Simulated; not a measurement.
# Sr4Sn2S8, PBE: a self-consistent calculation at fixed positions

Program: an electronic-structure code (development build), plane waves with its own PAW datasets. The cell is a slab in vacuum. It was generated, and needn't be a real material.

## Input

Lengths are in Å, energies in eV and positions fractional. Keys for the starting density, mixing and convergence are left out.

```yaml
crystal:
  lattice:
    - [6.271584, 0.0, 0.0]
    - [-2.05373, -5.876869, 0.0]
    - [0.0, 0.0, 24.94284228]
  atoms:
    - { symbol: Sr, position: [0.217974, 0.208627, 0.63500418] }
    - { symbol: Sr, position: [0.21404, 0.196306, 0.44042499] }
    - { symbol: Sr, position: [0.85556, 0.477457, 0.52981945] }
    - { symbol: Sr, position: [0.473266, 0.845602, 0.34077913] }
    - { symbol: Sn, position: [0.455945, 0.879952, 0.53967997] }
    - { symbol: Sn, position: [0.901479, 0.463899, 0.34078837] }
    - { symbol: S, position: [0.642595, 0.064157, 0.61508392] }
    - { symbol: S, position: [0.102823, 0.627117, 0.65922087] }
    - { symbol: S, position: [0.63673, 0.107782, 0.46198111] }
    - { symbol: S, position: [0.102265, 0.650286, 0.41393862] }
    - { symbol: S, position: [0.420914, 0.525956, 0.53325003] }
    - { symbol: S, position: [0.488668, 0.370318, 0.34321778] }
    - { symbol: S, position: [0.092391, 0.957519, 0.53880992] }
    - { symbol: S, position: [0.949338, 0.111687, 0.34606077] }
kpoints:
  mp_grid: { grid: [3, 3, 1], shift: [0.0, 0.0, 0.0] }
magnetization:
  spin_polarized: false
scf:
  occupations: { method: fermi_dirac }
  lower_state_search: "off"
hamiltonian:
  pseudopotentials: { kind: paw }
  xc: pbe
efield:
  axis: 3
  dipole_correction: true
basis:
  ecutwfc: 420
```

## Result

- Free energy: -33456.0723 eV per cell, -2389.7194 eV per atom (its zero depends on the PAW datasets)
- Energy extrapolated to zero smearing: -33455.9165 eV per cell
- Valence electrons: 116
- k-points at the start of the run: 5
- Spin: not polarised

Electrons near each atom are the smooth valence density's integral over a sphere (radii in Å: Sr 1.40, Sn 1.40, S 1.32). The spheres may overlap, only waves up to 11 Å⁻¹ are summed, and the values aren't ionic charges.

| Atom | Electrons |
|---|---|
| Sr 1 | 7.97 |
| Sr 2 | 8.08 |
| Sr 3 | 8.04 |
| Sr 4 | 7.99 |
| Sn 5 | 12.63 |
| Sn 6 | 12.45 |
| S 7 | 5.32 |
| S 8 | 5.03 |
| S 9 | 5.37 |
| S 10 | 5.41 |
| S 11 | 5.57 |
| S 12 | 5.30 |
| S 13 | 5.40 |
| S 14 | 5.40 |

Long-wave Fourier components of the smooth valence density, as its integral over the cell times exp(-iG·r), in electrons:

| h k l | d, Å | Re | Im |
|---|---|---|---|
| 0 0 1 | 24.943 | -88.3 | -13.6 |
| 0 0 2 | 12.471 | 28.9 | 10.4 |
| 0 0 3 | 8.314 | 14.9 | 8.05 |
| 0 0 4 | 6.236 | -17.1 | -24.6 |
| 1 0 0 | 5.920 | 0.04 | -8.81 |
| 0 1 0 | 5.877 | 0.58 | -6.24 |
| 1 0 1 | 5.760 | 11.3 | 5.15 |
| 1 0 -1 | 5.760 | -5.80 | 10.7 |
| 0 1 1 | 5.720 | -6.23 | 11.5 |
| 0 1 -1 | 5.720 | -0.93 | -3.90 |
| 1 0 2 | 5.348 | -16.1 | 0.85 |
| 1 0 -2 | 5.348 | -0.58 | -11.4 |
| 0 1 2 | 5.316 | 13.0 | -7.81 |
| 0 1 -2 | 5.316 | 4.57 | 11.5 |

This state isn't known to be the ground state.
